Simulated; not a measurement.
# HoIn, r2SCAN: a self-consistent calculation at fixed positions

Program: an electronic-structure code (development build), plane waves with its own PAW datasets. The cell matches entry 2310227 of the Crystallography Open Database, at 0.971 times its volume per atom.

## Input

Lengths are in Å, energies in eV and positions fractional. Keys for the starting density, mixing and convergence are left out.

```yaml
crystal:
  lattice:
    - [3.73705309, 0.0, 0.0]
    - [0.0, 3.73705309, 0.0]
    - [0.0, 0.0, 3.73705309]
  atoms:
    - { symbol: Ho, position: [0.0, 0.0, 0.0] }
    - { symbol: In, position: [0.5, 0.5, 0.5] }
kpoints:
  mp_grid: { grid: [5, 5, 5], shift: [0.5, 0.5, 0.5] }
magnetization:
  spin_polarized: false
scf:
  occupations: { method: fermi_dirac }
  lower_state_search: standard
hamiltonian:
  pseudopotentials: { kind: paw }
  xc: r2scan
basis:
  ecutwfc: 500
```

## Result

- Free energy: -16941.0742 eV per cell, -8470.5371 eV per atom (its zero depends on the PAW datasets)
- Energy extrapolated to zero smearing: -16940.8728 eV per cell
- Valence electrons: 34
- k-points at the start of the run: 63 (the crystal's symmetry wasn't imposed)
- Spin: not polarised

Electrons near each atom are the smooth valence density's integral over a sphere (radii in Å: Ho 1.40, In 1.40). The spheres may overlap, only waves up to 11 Å⁻¹ are summed, and the values aren't ionic charges.

| Atom | Electrons |
|---|---|
| Ho 1 | 18.92 |
| In 2 | 11.56 |

Long-wave Fourier components of the smooth valence density, as its integral over the cell times exp(-iG·r), in electrons:

| h k l | d, Å | Re | Im |
|---|---|---|---|
| 0 0 1 | 3.737 | 6.41 | 0.00 |
| 0 1 0 | 3.737 | 6.41 | 0.00 |
| 1 0 0 | 3.737 | 6.41 | 0.00 |
| 0 1 1 | 2.643 | 19.0 | 0.00 |
| 0 1 -1 | 2.643 | 19.0 | 0.00 |
| 1 0 1 | 2.643 | 19.0 | 0.00 |
| 1 0 -1 | 2.643 | 19.0 | 0.00 |
| 1 1 0 | 2.643 | 19.0 | 0.00 |
| 1 -1 0 | 2.643 | 19.0 | 0.00 |
| 1 1 1 | 2.158 | 5.18 | 0.00 |
| 1 1 -1 | 2.158 | 5.18 | 0.00 |
| 1 -1 1 | 2.158 | 5.18 | 0.00 |
| 1 -1 -1 | 2.158 | 5.18 | 0.00 |
| 0 0 2 | 1.869 | 12.9 | 0.00 |

This state isn't known to be the ground state.
